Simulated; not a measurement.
# P8Cu4, r2SCAN: a self-consistent calculation at fixed positions

Program: an electronic-structure code (development build), plane waves with its own PAW datasets. The cell is disordered. It was generated, and needn't be a real material.

## Input

Lengths are in Å, energies in eV and positions fractional. Keys for the starting density, mixing and convergence are left out.

```yaml
crystal:
  lattice:
    - [6.638086, -0.356012, -0.449979]
    - [-1.548979, 5.996132, -0.831534]
    - [-0.267156, -1.255653, 5.724412]
  atoms:
    - { symbol: P, position: [0.857434, 0.950717, 0.056561] }
    - { symbol: P, position: [0.459994, 0.376876, 0.25096] }
    - { symbol: P, position: [0.203978, 0.724707, 0.437716] }
    - { symbol: P, position: [0.112826, 0.724694, 0.011998] }
    - { symbol: Cu, position: [0.176504, 0.148375, 0.446801] }
    - { symbol: Cu, position: [0.940234, 0.243532, 0.818843] }
    - { symbol: Cu, position: [0.851872, 0.396931, 0.428167] }
    - { symbol: Cu, position: [0.520798, 0.942359, 0.263525] }
    - { symbol: P, position: [0.557302, 0.899123, 0.730236] }
    - { symbol: P, position: [0.736361, 0.530481, 0.038376] }
    - { symbol: P, position: [0.360127, 0.495201, 0.894189] }
    - { symbol: P, position: [0.248207, 0.048224, 0.849518] }
kpoints:
  mp_grid: { grid: [3, 3, 4], shift: [0.5, 0.5, 0.0] }
magnetization:
  spin_polarized: false
scf:
  occupations: { method: fermi_dirac }
  lower_state_search: "off"
hamiltonian:
  pseudopotentials: { kind: paw }
  xc: r2scan
basis:
  ecutwfc: 500
```

## Result

- Free energy: -32590.5525 eV per cell, -2715.8794 eV per atom (its zero depends on the PAW datasets)
- Energy extrapolated to zero smearing: -32590.4589 eV per cell
- Valence electrons: 116
- k-points at the start of the run: 19
- Spin: not polarised

Electrons near each atom are the smooth valence density's integral over a sphere (radii in Å: P 1.39, Cu 1.40). The spheres may overlap, only waves up to 11 Å⁻¹ are summed, and the values aren't ionic charges.

| Atom | Electrons |
|---|---|
| P 1 | 4.41 |
| P 2 | 4.34 |
| P 3 | 4.36 |
| P 4 | 4.51 |
| Cu 5 | 18.27 |
| Cu 6 | 18.29 |
| Cu 7 | 18.12 |
| Cu 8 | 18.22 |
| P 9 | 4.25 |
| P 10 | 4.39 |
| P 11 | 4.38 |
| P 12 | 4.44 |

Long-wave Fourier components of the smooth valence density, as its integral over the cell times exp(-iG·r), in electrons:

| h k l | d, Å | Re | Im |
|---|---|---|---|
| 1 0 0 | 6.231 | 13.6 | 1.35 |
| 0 1 0 | 5.556 | 12.4 | -28.2 |
| 0 0 1 | 5.422 | -14.6 | -13.4 |
| 1 -1 0 | 5.102 | -18.0 | 12.9 |
| 0 1 -1 | 4.890 | -10.8 | 22.4 |
| 1 0 -1 | 4.607 | -6.12 | -14.9 |
| 1 -1 1 | 4.066 | -9.01 | 18.8 |
| 1 0 1 | 3.716 | -6.52 | 26.6 |
| 1 1 -1 | 3.660 | 9.16 | 3.80 |
| 1 1 0 | 3.583 | -12.1 | -43.4 |
| 1 -1 -1 | 3.443 | 13.6 | 0.75 |
| 0 1 1 | 3.315 | 10.8 | 5.63 |
| 2 -1 0 | 3.228 | -2.41 | -25.4 |
| 2 0 0 | 3.115 | 9.34 | 8.72 |

This state isn't known to be the ground state.
